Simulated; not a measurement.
# LaCuGa3, PBE: a self-consistent calculation at fixed positions

Program: an electronic-structure code (development build), plane waves with its own PAW datasets. The cell is a known structure type with other elements put in, at an estimated volume. It was generated, and needn't be a real material.

## Input

Lengths are in Å, energies in eV and positions fractional. Keys for the starting density, mixing and convergence are left out.

```yaml
crystal:
  lattice:
    - [0.0, 4.275752, 0.0]
    - [4.275752, 0.0, 0.0]
    - [2.137876, 2.137876, -5.251828]
  atoms:
    - { symbol: La, position: [0.1365, 0.1365, 0.727] }
    - { symbol: Cu, position: [0.5221, 0.5221, 0.9558] }
    - { symbol: Ga, position: [0.8858, 0.3858, 0.2284] }
    - { symbol: Ga, position: [0.3858, 0.8858, 0.2284] }
    - { symbol: Ga, position: [0.7504, 0.7504, 0.4992] }
kpoints:
  mp_grid: { grid: [5, 5, 4], shift: [0.0, 0.0, 0.5] }
magnetization:
  spin_polarized: false
scf:
  occupations: { method: fermi_dirac }
  lower_state_search: "off"
hamiltonian:
  pseudopotentials: { kind: paw }
  xc: pbe
basis:
  ecutwfc: 420
```

## Result

- Free energy: -24227.0030 eV per cell, -4845.4006 eV per atom (its zero depends on the PAW datasets)
- Energy extrapolated to zero smearing: -24226.9771 eV per cell
- Valence electrons: 69
- k-points at the start of the run: 30
- Spin: not polarised

Electrons near each atom are the smooth valence density's integral over a sphere (radii in Å: La 1.40, Cu 1.40, Ga 1.40). The spheres may overlap, only waves up to 11 Å⁻¹ are summed, and the values aren't ionic charges.

| Atom | Electrons |
|---|---|
| La 1 | 8.22 |
| Cu 2 | 18.70 |
| Ga 3 | 12.16 |
| Ga 4 | 12.16 |
| Ga 5 | 12.33 |

Long-wave Fourier components of the smooth valence density, as its integral over the cell times exp(-iG·r), in electrons:

| h k l | d, Å | Re | Im |
|---|---|---|---|
| 0 0 1 | 5.252 | 7.26 | -10.2 |
| 0 1 0 | 3.960 | -12.2 | 8.18 |
| 0 1 1 | 3.960 | -12.2 | -8.18 |
| 1 0 0 | 3.960 | -12.2 | 8.18 |
| 1 0 1 | 3.960 | -12.2 | -8.18 |
| 1 1 1 | 3.023 | 9.42 | 0.00 |
| 1 -1 0 | 3.023 | 9.41 | 0.00 |
| 0 1 2 | 2.709 | -15.5 | 4.73 |
| 0 1 -1 | 2.709 | -15.5 | -4.73 |
| 1 0 2 | 2.709 | -15.5 | 4.73 |
| 1 0 -1 | 2.709 | -15.5 | -4.73 |
| 0 0 2 | 2.626 | 0.92 | 1.91 |
| 1 1 0 | 2.620 | 1.95 | -23.3 |
| 1 1 2 | 2.620 | 1.95 | 23.3 |

This state isn't known to be the ground state.
